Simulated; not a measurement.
# Ca2Ti2O6, PBE +U: a self-consistent calculation at fixed positions

Program: an electronic-structure code (development build), plane waves with its own PAW datasets. The cell matches entry 1567490 of the Crystallography Open Database, at 1.034 times its volume per atom.

## Input

Lengths are in Å, energies in eV and positions fractional. Keys for the starting density, mixing and convergence are left out.

```yaml
crystal:
  lattice:
    - [3.94048141, 0.0, 0.0]
    - [0.0, 3.94048141, 0.0]
    - [0.0, 0.0, 7.88096283]
  atoms:
    - { symbol: Ca, position: [0.0, 0.0, 0.0] }
    - { symbol: Ca, position: [0.0, 0.0, 0.5] }
    - { symbol: Ti, position: [0.5, 0.5, 0.25] }
    - { symbol: Ti, position: [0.5, 0.5, 0.75] }
    - { symbol: O, position: [0.0, 0.5, 0.25] }
    - { symbol: O, position: [0.0, 0.5, 0.75] }
    - { symbol: O, position: [0.5, 0.0, 0.25] }
    - { symbol: O, position: [0.5, 0.0, 0.75] }
    - { symbol: O, position: [0.5, 0.5, 0.0] }
    - { symbol: O, position: [0.5, 0.5, 0.5] }
kpoints:
  mp_grid: { grid: [5, 5, 3], shift: [0.5, 0.5, 0.0] }
magnetization:
  spin_polarized: false
scf:
  occupations: { method: fermi_dirac }
hamiltonian:
  pseudopotentials: { kind: paw }
  xc: pbe
  hubbard:
    projectors: all-electron-ortho-atomic
    sites: [{ species: Ti, l: d, u_eff: 4.17 }]
basis:
  ecutwfc: 420
```

## Result

- Free energy: -12046.3172 eV per cell, -1204.6317 eV per atom (its zero depends on the PAW datasets)
- Energy extrapolated to zero smearing: -12046.3172 eV per cell
- Valence electrons: 80
- k-points at the start of the run: 12
- Spin: not polarised

Electrons near each atom are the smooth valence density's integral over a sphere (radii in Å: Ca 1.40, Ti 1.40, O 0.95). The spheres may overlap, only waves up to 11 Å⁻¹ are summed, and the values aren't ionic charges.

| Atom | Electrons |
|---|---|
| Ca 1 | 8.31 |
| Ca 2 | 8.31 |
| Ti 3 | 11.80 |
| Ti 4 | 11.80 |
| O 5 | 5.73 |
| O 6 | 5.73 |
| O 7 | 5.73 |
| O 8 | 5.73 |
| O 9 | 5.73 |
| O 10 | 5.73 |

Eigenvalues of the Hubbard occupation matrices (for one spin):

- Ti 3 3d: 0.17 0.17 0.17 0.29 0.29
- Ti 4 3d: 0.17 0.17 0.17 0.29 0.29

Long-wave Fourier components of the smooth valence density, as its integral over the cell times exp(-iG·r), in electrons:

| h k l | d, Å | Re | Im |
|---|---|---|---|
| 0 0 2 | 3.941 | -13.8 | 0.00 |
| 0 1 0 | 3.941 | -13.8 | 0.00 |
| 1 0 0 | 3.941 | -13.8 | 0.00 |
| 0 1 2 | 2.786 | 15.2 | 0.00 |
| 0 1 -2 | 2.786 | 15.2 | 0.00 |
| 1 0 2 | 2.786 | 15.2 | 0.00 |
| 1 0 -2 | 2.786 | 15.2 | 0.00 |
| 1 1 0 | 2.786 | 15.2 | 0.00 |
| 1 -1 0 | 2.786 | 15.2 | 0.00 |
| 1 1 2 | 2.275 | 19.0 | 0.00 |
| 1 1 -2 | 2.275 | 19.0 | 0.00 |
| 1 -1 2 | 2.275 | 19.0 | 0.00 |
| 1 -1 -2 | 2.275 | 19.0 | 0.00 |
| 0 0 4 | 1.970 | 34.1 | 0.00 |

This state isn't known to be the ground state.
